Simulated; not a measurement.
# Lu2, PBE with spin-orbit coupling: a self-consistent calculation at fixed positions

Program: an electronic-structure code (development build), plane waves with its own PAW datasets. The cell is a known structure type with other elements put in, then strained and with its atoms displaced. It was generated, and needn't be a real material.

## Input

Lengths are in Å, energies in eV and positions fractional. Keys for the starting density, mixing and convergence are left out.

```yaml
crystal:
  lattice:
    - [1.801652, 3.005916, -0.02309]
    - [-1.797127, 3.003304, -0.026468]
    - [0.005313, -0.044993, 5.739722]
  atoms:
    - { symbol: Lu, position: [0.442933, 0.219193, 0.292397] }
    - { symbol: Lu, position: [0.596439, 0.608317, 0.747698] }
kpoints:
  mp_grid: { grid: [6, 6, 3], shift: [0.5, 0.0, 0.5] }
magnetization:
  noncollinear: true
  spin_orbit: true
scf:
  occupations: { method: methfessel_paxton, width: 0.1017 }
hamiltonian:
  pseudopotentials: { kind: paw_fr }
  xc: pbe
basis:
  ecutwfc: 420
```

## Result

- Free energy: -29498.7840 eV per cell, -14749.3920 eV per atom (its zero depends on the PAW datasets)
- Energy extrapolated to zero smearing: -29498.7836 eV per cell
- Valence electrons: 50
- k-points at the start of the run: 54
- Spin: spinor wavefunctions, with every site's spin moment under 0.01 μB

Electrons near each atom are the smooth valence density's integral over a sphere (radii in Å: Lu 1.40). The spheres may overlap, only waves up to 11 Å⁻¹ are summed, and the values aren't ionic charges.

| Atom | Electrons |
|---|---|
| Lu 1 | 22.82 |
| Lu 2 | 22.82 |

Long-wave Fourier components of the smooth valence density, as its integral over the cell times exp(-iG·r), in electrons:

| h k l | d, Å | Re | Im |
|---|---|---|---|
| 0 0 1 | 5.739 | -6.18 | 0.78 |
| 1 0 0 | 3.089 | -30.6 | 3.80 |
| 0 1 0 | 3.085 | -10.2 | -6.11 |
| 1 1 0 | 3.004 | -4.21 | -1.87 |
| 0 0 2 | 2.870 | -30.9 | 7.96 |
| 0 1 -1 | 2.729 | 24.8 | 19.6 |
| 1 0 -1 | 2.728 | 18.8 | 0.04 |
| 1 0 1 | 2.713 | -10.4 | 2.66 |
| 0 1 1 | 2.706 | -25.9 | -11.4 |
| 1 1 -1 | 2.679 | -26.3 | -15.9 |
| 1 1 1 | 2.644 | 30.3 | 9.11 |
| 0 1 -2 | 2.112 | 1.34 | 1.36 |
| 1 0 -2 | 2.110 | 19.2 | 2.47 |
| 1 0 2 | 2.096 | 24.1 | -9.51 |

This state isn't known to be the ground state.
